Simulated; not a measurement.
# InMn3N, RPBE: a self-consistent calculation at fixed positions

Program: an electronic-structure code (development build), plane waves with its own PAW datasets. The cell is a known structure type with other elements put in, then strained and with its atoms displaced. It was generated, and needn't be a real material.

## Input

Lengths are in Å, energies in eV and positions fractional. Keys for the starting density, mixing and convergence are left out.

```yaml
crystal:
  lattice:
    - [4.085155, 0.067086, -0.072252]
    - [0.067086, 3.944213, 0.061711]
    - [-0.072252, 0.061711, 4.065394]
  atoms:
    - { symbol: In, position: [0.982426, 0.919984, 0.01742] }
    - { symbol: Mn, position: [0.973044, 0.513107, 0.468217] }
    - { symbol: Mn, position: [0.489837, 0.99346, 0.496521] }
    - { symbol: Mn, position: [0.518603, 0.479089, 0.97522] }
    - { symbol: "N", position: [0.491364, 0.512516, 0.494361] }
kpoints:
  mp_grid: { grid: [5, 5, 5], shift: [0.0, 0.0, 0.5] }
magnetization:
  spin_polarized: false
scf:
  occupations: { method: fermi_dirac }
  lower_state_search: "off"
hamiltonian:
  pseudopotentials: { kind: paw }
  xc: rpbe
basis:
  ecutwfc: 420
```

## Result

- Free energy: -17701.0134 eV per cell, -3540.2027 eV per atom (its zero depends on the PAW datasets)
- Energy extrapolated to zero smearing: -17700.8617 eV per cell
- Valence electrons: 63
- k-points at the start of the run: 63
- Spin: not polarised

Electrons near each atom are the smooth valence density's integral over a sphere (radii in Å: In 1.40, Mn 1.40, N 1.02). The spheres may overlap, only waves up to 11 Å⁻¹ are summed, and the values aren't ionic charges.

| Atom | Electrons |
|---|---|
| In 1 | 11.72 |
| Mn 2 | 14.82 |
| Mn 3 | 14.86 |
| Mn 4 | 14.76 |
| N 5 | 5.02 |

Long-wave Fourier components of the smooth valence density, as its integral over the cell times exp(-iG·r), in electrons:

| h k l | d, Å | Re | Im |
|---|---|---|---|
| 1 0 0 | 4.081 | -6.75 | 3.56 |
| 0 0 1 | 4.062 | -6.60 | -1.96 |
| 0 1 0 | 3.941 | -7.60 | 4.71 |
| 1 0 -1 | 2.933 | 0.54 | 5.23 |
| 1 1 0 | 2.885 | -0.94 | 2.30 |
| 0 1 1 | 2.874 | 0.12 | 0.30 |
| 1 0 1 | 2.828 | 0.89 | -2.92 |
| 1 -1 0 | 2.788 | -0.35 | -7.48 |
| 0 1 -1 | 2.785 | -1.51 | 0.96 |
| 1 1 -1 | 2.355 | 27.7 | 2.53 |
| 1 -1 -1 | 2.351 | 28.4 | -4.86 |
| 1 1 1 | 2.349 | 28.0 | 7.84 |
| 1 -1 1 | 2.249 | 26.6 | 0.18 |
| 2 0 0 | 2.041 | 29.1 | 3.09 |

This state isn't known to be the ground state.
